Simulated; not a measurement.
# HfGe6Fe6, PBE: a self-consistent calculation at fixed positions

Program: an electronic-structure code (development build), plane waves with its own PAW datasets. The cell is strained, with displaced atoms. It was generated, and needn't be a real material.

## Input

Lengths are in Å, energies in eV and positions fractional. Keys for the starting density, mixing and convergence are left out.

```yaml
crystal:
  lattice:
    - [5.033583, -0.139457, -0.03143]
    - [-2.637565, 4.139662, -0.068349]
    - [-0.050131, -0.154826, 8.122863]
  atoms:
    - { symbol: Hf, position: [0.027002, 0.020751, 0.995938] }
    - { symbol: Ge, position: [0.32878, 0.650593, 0.517446] }
    - { symbol: Ge, position: [0.688202, 0.33875, 0.501604] }
    - { symbol: Ge, position: [0.360671, 0.623192, 0.015564] }
    - { symbol: Ge, position: [0.639962, 0.305986, 0.986229] }
    - { symbol: Ge, position: [0.97655, 0.973604, 0.338276] }
    - { symbol: Ge, position: [0.040299, 0.030809, 0.668804] }
    - { symbol: Fe, position: [0.508825, 0.994927, 0.258074] }
    - { symbol: Fe, position: [0.523599, 0.501786, 0.285502] }
    - { symbol: Fe, position: [0.981334, 0.507516, 0.271885] }
    - { symbol: Fe, position: [0.02282, 0.50885, 0.756212] }
    - { symbol: Fe, position: [0.508087, 0.51458, 0.736318] }
    - { symbol: Fe, position: [0.509528, 0.032936, 0.74555] }
kpoints:
  mp_grid: { grid: [4, 5, 3], shift: [0.5, 0.5, 0.5] }
magnetization:
  spin_polarized: false
scf:
  occupations: { method: fermi_dirac }
  lower_state_search: "off"
hamiltonian:
  pseudopotentials: { kind: paw }
  xc: pbe
basis:
  ecutwfc: 420
```

## Result

- Free energy: -68373.0277 eV per cell, -5259.4637 eV per atom (its zero depends on the PAW datasets)
- Energy extrapolated to zero smearing: -68372.7248 eV per cell
- Valence electrons: 206
- k-points at the start of the run: 30
- Spin: not polarised

Electrons near each atom are the smooth valence density's integral over a sphere (radii in Å: Hf 1.40, Ge 1.40, Fe 1.40). The spheres may overlap, only waves up to 11 Å⁻¹ are summed, and the values aren't ionic charges.

| Atom | Electrons |
|---|---|
| Hf 1 | 24.21 |
| Ge 2 | 13.52 |
| Ge 3 | 13.61 |
| Ge 4 | 13.47 |
| Ge 5 | 13.49 |
| Ge 6 | 13.47 |
| Ge 7 | 13.44 |
| Fe 8 | 16.32 |
| Fe 9 | 16.50 |
| Fe 10 | 16.38 |
| Fe 11 | 16.40 |
| Fe 12 | 16.50 |
| Fe 13 | 16.49 |

Long-wave Fourier components of the smooth valence density, as its integral over the cell times exp(-iG·r), in electrons:

| h k l | d, Å | Re | Im |
|---|---|---|---|
| 0 0 1 | 8.117 | 3.59 | 2.82 |
| 1 -1 0 | 4.390 | -1.11 | -2.33 |
| 1 0 0 | 4.169 | -8.30 | -0.30 |
| 0 1 0 | 4.063 | -8.65 | -5.67 |
| 0 0 2 | 4.059 | -23.5 | 7.33 |
| 1 -1 1 | 3.877 | 10.8 | 0.85 |
| 1 -1 -1 | 3.846 | 13.1 | 0.88 |
| 1 0 -1 | 3.758 | 0.08 | -3.91 |
| 0 1 -1 | 3.693 | 7.41 | -4.59 |
| 1 0 1 | 3.660 | 15.3 | -4.49 |
| 0 1 1 | 3.576 | 19.2 | -4.89 |
| 1 -1 2 | 2.994 | 22.0 | 4.17 |
| 1 -1 -2 | 2.966 | 10.3 | 3.92 |
| 1 0 -2 | 2.956 | 18.1 | -7.91 |

This state isn't known to be the ground state.
